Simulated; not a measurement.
# Br4Mg2S, PBE: a self-consistent calculation at fixed positions

Program: an electronic-structure code (development build), plane waves with its own PAW datasets. The cell is a crystal's, with a point defect. It was generated, and needn't be a real material.

## Input

Lengths are in Å, energies in eV and positions fractional. Keys for the starting density, mixing and convergence are left out.

```yaml
crystal:
  lattice:
    - [1.916158, 3.338028, 0.033077]
    - [-1.870061, 3.311413, -0.040817]
    - [0.263506, -0.015936, 13.981095]
  atoms:
    - { symbol: Br, position: [0.378754, 0.323234, 0.106849] }
    - { symbol: Br, position: [0.738398, 0.636651, 0.600434] }
    - { symbol: Br, position: [0.320976, 0.336915, 0.390311] }
    - { symbol: Br, position: [0.667562, 0.639763, 0.893117] }
    - { symbol: Mg, position: [0.986794, 0.015291, 0.996433] }
    - { symbol: Mg, position: [0.998921, 0.982643, 0.491826] }
    - { symbol: S, position: [0.353911, 0.348684, 0.766703] }
kpoints:
  mp_grid: { grid: [5, 6, 2], shift: [0.5, 0.0, 0.5] }
magnetization:
  spin_polarized: false
scf:
  occupations: { method: fermi_dirac }
  lower_state_search: "off"
hamiltonian:
  pseudopotentials: { kind: paw }
  xc: pbe
basis:
  ecutwfc: 420
```

## Result

- Free energy: -15887.2225 eV per cell, -2269.6032 eV per atom (its zero depends on the PAW datasets)
- Energy extrapolated to zero smearing: -15887.1130 eV per cell
- Valence electrons: 54
- k-points at the start of the run: 30
- Spin: not polarised

Electrons near each atom are the smooth valence density's integral over a sphere (radii in Å: Br 1.40, Mg 1.40, S 1.32). The spheres may overlap, only waves up to 11 Å⁻¹ are summed, and the values aren't ionic charges.

| Atom | Electrons |
|---|---|
| Br 1 | 6.14 |
| Br 2 | 6.14 |
| Br 3 | 6.17 |
| Br 4 | 6.15 |
| Mg 5 | 9.02 |
| Mg 6 | 9.03 |
| S 7 | 4.95 |

Long-wave Fourier components of the smooth valence density, as its integral over the cell times exp(-iG·r), in electrons:

| h k l | d, Å | Re | Im |
|---|---|---|---|
| 0 0 1 | 13.973 | 0.51 | 5.16 |
| 0 0 2 | 6.987 | 18.6 | 2.51 |
| 0 0 3 | 4.658 | -1.52 | -4.49 |
| 0 0 4 | 3.493 | 5.08 | 0.14 |
| 1 1 0 | 3.325 | 7.32 | 4.25 |
| 1 0 0 | 3.309 | 7.03 | -0.84 |
| 0 1 0 | 3.269 | 5.37 | -3.08 |
| 1 0 1 | 3.243 | -6.72 | -0.30 |
| 1 1 -1 | 3.236 | -2.57 | 0.50 |
| 1 1 1 | 3.232 | 5.73 | -2.18 |
| 0 1 -1 | 3.208 | 4.32 | 0.39 |
| 1 0 -1 | 3.197 | 2.49 | 1.05 |
| 0 1 1 | 3.159 | -3.88 | -4.21 |
| 1 0 2 | 3.028 | 15.8 | 3.56 |

This state isn't known to be the ground state.
